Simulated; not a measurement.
# Y2Cl2Mo2O8, PBE: a self-consistent calculation at fixed positions

Program: an electronic-structure code (development build), plane waves with its own PAW datasets. The cell matches entry 4304780 of the Crystallography Open Database, at 1.013 times its volume per atom.

## Input

Lengths are in Å, energies in eV and positions fractional. Keys for the starting density, mixing and convergence are left out.

```yaml
crystal:
  lattice:
    - [5.116775, 3.618679, 0.0]
    - [5.116775, -3.618679, 0.0]
    - [2.015839, 0.0, -6.540385]
  atoms:
    - { symbol: "Y", position: [0.22105, 0.22105, 0.88962] }
    - { symbol: "Y", position: [0.77895, 0.77895, 0.11038] }
    - { symbol: Cl, position: [0.00979, 0.00979, 0.23778] }
    - { symbol: Cl, position: [0.99021, 0.99021, 0.76222] }
    - { symbol: Mo, position: [0.36315, 0.36315, 0.2692] }
    - { symbol: Mo, position: [0.63685, 0.63685, 0.7308] }
    - { symbol: O, position: [0.2958, 0.2958, 0.5338] }
    - { symbol: O, position: [0.7042, 0.7042, 0.4662] }
    - { symbol: O, position: [0.4583, 0.4583, 0.797] }
    - { symbol: O, position: [0.5417, 0.5417, 0.203] }
    - { symbol: O, position: [0.50958, 0.88778, 0.8468] }
    - { symbol: O, position: [0.11222, 0.49042, 0.1532] }
    - { symbol: O, position: [0.49042, 0.11222, 0.1532] }
    - { symbol: O, position: [0.88778, 0.50958, 0.8468] }
kpoints:
  mp_grid: { grid: [3, 3, 3], shift: [0.5, 0.5, 0.0] }
magnetization:
  spin_polarized: false
scf:
  occupations: { method: fermi_dirac }
  lower_state_search: "off"
hamiltonian:
  pseudopotentials: { kind: paw }
  xc: pbe
basis:
  ecutwfc: 420
```

## Result

- Free energy: -24323.4970 eV per cell, -1737.3926 eV per atom (its zero depends on the PAW datasets)
- Energy extrapolated to zero smearing: -24323.4970 eV per cell
- Valence electrons: 112
- k-points at the start of the run: 10
- Spin: not polarised

Electrons near each atom are the smooth valence density's integral over a sphere (radii in Å: Y 1.40, Cl 1.28, Mo 1.40, O 0.95). The spheres may overlap, only waves up to 11 Å⁻¹ are summed, and the values aren't ionic charges.

| Atom | Electrons |
|---|---|
| Y 1 | 8.82 |
| Y 2 | 8.82 |
| Cl 3 | 6.26 |
| Cl 4 | 6.26 |
| Mo 5 | 14.44 |
| Mo 6 | 14.44 |
| O 7 | 5.76 |
| O 8 | 5.76 |
| O 9 | 5.76 |
| O 10 | 5.76 |
| O 11 | 5.77 |
| O 12 | 5.77 |
| O 13 | 5.77 |
| O 14 | 5.77 |

Long-wave Fourier components of the smooth valence density, as its integral over the cell times exp(-iG·r), in electrons:

| h k l | d, Å | Re | Im |
|---|---|---|---|
| 0 0 1 | 6.540 | 17.0 | 0.00 |
| 0 1 0 | 5.818 | -16.6 | 0.00 |
| 1 0 0 | 5.818 | -16.6 | 0.00 |
| 1 1 0 | 4.890 | -23.7 | 0.00 |
| 0 1 1 | 4.783 | -5.07 | 0.00 |
| 1 0 1 | 4.783 | -5.07 | 0.00 |
| 1 1 1 | 4.623 | 18.6 | 0.00 |
| 0 1 -1 | 4.012 | 10.3 | 0.00 |
| 1 0 -1 | 4.012 | 10.3 | 0.00 |
| 1 -1 0 | 3.619 | 44.5 | 0.00 |
| 1 1 -1 | 3.458 | -28.2 | 0.00 |
| 0 0 2 | 3.270 | -27.2 | 0.00 |
| 1 1 2 | 3.186 | -5.66 | 0.00 |
| 1 -1 1 | 3.166 | -6.78 | 0.00 |

This state isn't known to be the ground state.
